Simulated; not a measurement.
# H7Ba4F, PBE: a self-consistent calculation at fixed positions

Program: an electronic-structure code (development build), plane waves with its own PAW datasets. The cell is a crystal's, with a point defect. It was generated, and needn't be a real material.

## Input

Lengths are in Å, energies in eV and positions fractional. Keys for the starting density, mixing and convergence are left out.

```yaml
crystal:
  lattice:
    - [6.874915, -0.109455, -0.007422]
    - [-0.067168, 4.18647, -0.088316]
    - [-0.008587, -0.166503, 8.066108]
  atoms:
    - { symbol: H, position: [0.055322, 0.250066, 0.177497] }
    - { symbol: H, position: [0.433277, 0.734752, 0.66878] }
    - { symbol: H, position: [0.517304, 0.258214, 0.314344] }
    - { symbol: H, position: [0.933981, 0.769429, 0.846348] }
    - { symbol: Ba, position: [0.285038, 0.250126, 0.890601] }
    - { symbol: Ba, position: [0.235223, 0.744298, 0.382936] }
    - { symbol: Ba, position: [0.736577, 0.245899, 0.625675] }
    - { symbol: Ba, position: [0.739631, 0.758803, 0.112059] }
    - { symbol: H, position: [0.600085, 0.2589, 0.913233] }
    - { symbol: F, position: [0.870153, 0.717965, 0.409865] }
    - { symbol: H, position: [0.136364, 0.196316, 0.572662] }
    - { symbol: H, position: [0.358068, 0.771882, 0.093547] }
kpoints:
  mp_grid: { grid: [3, 4, 3], shift: [0.0, 0.5, 0.5] }
magnetization:
  spin_polarized: false
scf:
  occupations: { method: fermi_dirac }
  lower_state_search: "off"
hamiltonian:
  pseudopotentials: { kind: paw }
  xc: pbe
basis:
  ecutwfc: 420
```

## Result

- Free energy: -24725.1595 eV per cell, -2060.4300 eV per atom (its zero depends on the PAW datasets)
- Energy extrapolated to zero smearing: -24725.1595 eV per cell
- Valence electrons: 54
- k-points at the start of the run: 18
- Spin: not polarised

Electrons near each atom are the smooth valence density's integral over a sphere (radii in Å: H 0.66, Ba 1.40, F 0.96). The spheres may overlap, only waves up to 11 Å⁻¹ are summed, and the values aren't ionic charges.

| Atom | Electrons |
|---|---|
| H 1 | 0.60 |
| H 2 | 0.61 |
| H 3 | 0.60 |
| H 4 | 0.61 |
| Ba 5 | 7.38 |
| Ba 6 | 7.37 |
| Ba 7 | 7.32 |
| Ba 8 | 7.35 |
| H 9 | 0.69 |
| F 10 | 6.69 |
| H 11 | 0.63 |
| H 12 | 0.65 |

Long-wave Fourier components of the smooth valence density, as its integral over the cell times exp(-iG·r), in electrons:

| h k l | d, Å | Re | Im |
|---|---|---|---|
| 0 0 1 | 8.061 | -4.07 | -3.21 |
| 1 0 0 | 6.872 | 1.68 | 3.77 |
| 1 0 -1 | 5.238 | -6.63 | 0.68 |
| 1 0 1 | 5.221 | -4.17 | -6.51 |
| 0 1 0 | 4.182 | -0.64 | 5.18 |
| 0 0 2 | 4.030 | 4.32 | 4.83 |
| 0 1 -1 | 3.777 | -13.1 | -5.28 |
| 0 1 1 | 3.650 | 14.9 | -3.63 |
| 1 -1 0 | 3.624 | 3.38 | -5.81 |
| 1 1 0 | 3.523 | -4.25 | 4.46 |
| 1 0 -2 | 3.481 | -8.95 | -2.39 |
| 1 0 2 | 3.472 | 12.1 | 4.29 |
| 2 0 0 | 3.436 | -14.2 | 5.30 |
| 1 -1 1 | 3.349 | 6.83 | 1.81 |

This state isn't known to be the ground state.
